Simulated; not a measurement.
# PbSb, a composed functional: a self-consistent calculation at fixed positions

Program: an electronic-structure code (development build), plane waves with its own PAW datasets. The cell is a known structure type with other elements put in, at an estimated volume, with no exact symmetry. It was generated, and needn't be a real material.

## Input

Lengths are in Å, energies in eV and positions fractional. Keys for the starting density, mixing and convergence are left out.

```yaml
crystal:
  lattice:
    - [0.0119177, 3.13852422, 3.1091203]
    - [3.16982312, -0.02220197, 3.14323998]
    - [3.15935232, 3.16217309, -0.01173117]
  atoms:
    - { symbol: Pb, position: [0.004026, 0.027721, 0.96565] }
    - { symbol: Sb, position: [0.525092, 0.496797, 0.451002] }
kpoints:
  mp_grid: { grid: [5, 5, 5], shift: [0.0, 0.0, 0.0] }
magnetization:
  spin_polarized: false
scf:
  occupations: { method: fermi_dirac }
  lower_state_search: "off"
hamiltonian:
  pseudopotentials: { kind: paw }
  xc: { exchange: { slater: 0.49, rpbe: 0.51 }, correlation: pbe }
basis:
  ecutwfc: 420
```

## Result

- Free energy: -18105.1100 eV per cell, -9052.5550 eV per atom (its zero depends on the PAW datasets)
- Energy extrapolated to zero smearing: -18105.0836 eV per cell
- Valence electrons: 29
- k-points at the start of the run: 63
- Spin: not polarised

Electrons near each atom are the smooth valence density's integral over a sphere (radii in Å: Pb 1.40, Sb 1.40). The spheres may overlap, only waves up to 11 Å⁻¹ are summed, and the values aren't ionic charges.

| Atom | Electrons |
|---|---|
| Pb 1 | 11.98 |
| Sb 2 | 13.03 |

Long-wave Fourier components of the smooth valence density, as its integral over the cell times exp(-iG·r), in electrons:

| h k l | d, Å | Re | Im |
|---|---|---|---|
| 0 1 0 | 3.664 | -1.46 | -1.75 |
| 0 0 1 | 3.647 | -1.06 | -1.19 |
| 1 1 1 | 3.629 | -1.19 | -1.58 |
| 1 0 0 | 3.611 | -1.21 | 1.37 |
| 1 0 1 | 3.161 | 16.8 | 2.86 |
| 0 1 1 | 3.159 | 16.5 | 3.30 |
| 1 1 0 | 3.132 | 16.7 | -2.79 |
| 0 1 -1 | 2.241 | 11.1 | -3.84 |
| 1 1 2 | 2.235 | 10.9 | 4.23 |
| 1 -1 0 | 2.234 | 11.6 | -0.41 |
| 1 2 1 | 2.232 | 11.5 | 0.45 |
| 1 0 -1 | 2.216 | 10.8 | -4.15 |
| 2 1 1 | 2.209 | 11.6 | 0.04 |
| 1 -1 1 | 1.913 | -1.81 | 0.70 |

This state isn't known to be the ground state.
